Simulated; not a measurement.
# P2O2Cl2Hf4, PBE: a self-consistent calculation at fixed positions

Program: an electronic-structure code (development build), plane waves with its own PAW datasets. The cell is a known structure type with other elements put in, at an estimated volume. It was generated, and needn't be a real material.

## Input

Lengths are in Å, energies in eV and positions fractional. Keys for the starting density, mixing and convergence are left out.

```yaml
crystal:
  lattice:
    - [-5.442026, 0.0, 0.0]
    - [0.0, -5.418185, 0.0]
    - [0.0, 2.709092, 5.932481]
  atoms:
    - { symbol: P, position: [0.5, 0.25, 0.5] }
    - { symbol: P, position: [0.5, 0.75, 0.5] }
    - { symbol: O, position: [0.0, 0.25, 0.5] }
    - { symbol: O, position: [0.0, 0.75, 0.5] }
    - { symbol: Cl, position: [0.7773, 0.25, 0.0] }
    - { symbol: Cl, position: [0.2227, 0.75, 0.0] }
    - { symbol: Hf, position: [0.77954, 0.89651, 0.29302] }
    - { symbol: Hf, position: [0.22046, 0.39651, 0.29302] }
    - { symbol: Hf, position: [0.77954, 0.60349, 0.70698] }
    - { symbol: Hf, position: [0.22046, 0.10349, 0.70698] }
kpoints:
  mp_grid: { grid: [4, 4, 3], shift: [0.0, 0.5, 0.5] }
magnetization:
  spin_polarized: false
scf:
  occupations: { method: fermi_dirac, width: 0.0306 }
  lower_state_search: "off"
hamiltonian:
  pseudopotentials: { kind: paw }
  xc: pbe
basis:
  ecutwfc: 420
```

## Result

- Free energy: -67695.7779 eV per cell, -6769.5778 eV per atom (its zero depends on the PAW datasets)
- Energy extrapolated to zero smearing: -67695.7712 eV per cell
- Valence electrons: 140
- k-points at the start of the run: 18
- Spin: not polarised

Electrons near each atom are the smooth valence density's integral over a sphere (radii in Å: P 1.39, O 0.95, Cl 1.28, Hf 1.40). The spheres may overlap, only waves up to 11 Å⁻¹ are summed, and the values aren't ionic charges.

| Atom | Electrons |
|---|---|
| P 1 | 5.41 |
| P 2 | 5.41 |
| O 3 | 5.77 |
| O 4 | 5.77 |
| Cl 5 | 6.17 |
| Cl 6 | 6.17 |
| Hf 7 | 24.21 |
| Hf 8 | 24.21 |
| Hf 9 | 24.21 |
| Hf 10 | 24.21 |

Long-wave Fourier components of the smooth valence density, as its integral over the cell times exp(-iG·r), in electrons:

| h k l | d, Å | Re | Im |
|---|---|---|---|
| 0 0 1 | 5.933 | -31.9 | 0.00 |
| 1 0 0 | 5.442 | 21.8 | 0.00 |
| 1 0 1 | 4.010 | -6.49 | 0.00 |
| 1 0 -1 | 4.010 | -6.49 | 0.00 |
| 1 1 0 | 3.653 | -37.8 | 0.00 |
| 1 1 -1 | 3.653 | -37.8 | 0.00 |
| 1 -1 0 | 3.653 | 37.8 | 0.00 |
| 1 -1 1 | 3.653 | 37.8 | 0.00 |
| 0 0 2 | 2.966 | -38.9 | 0.00 |
| 1 1 1 | 2.755 | 65.8 | 0.00 |
| 1 -1 -1 | 2.755 | -65.8 | 0.00 |
| 1 1 -2 | 2.755 | 65.8 | 0.00 |
| 1 -1 2 | 2.755 | -65.8 | 0.00 |
| 2 0 0 | 2.721 | -55.2 | 0.00 |

This state isn't known to be the ground state.
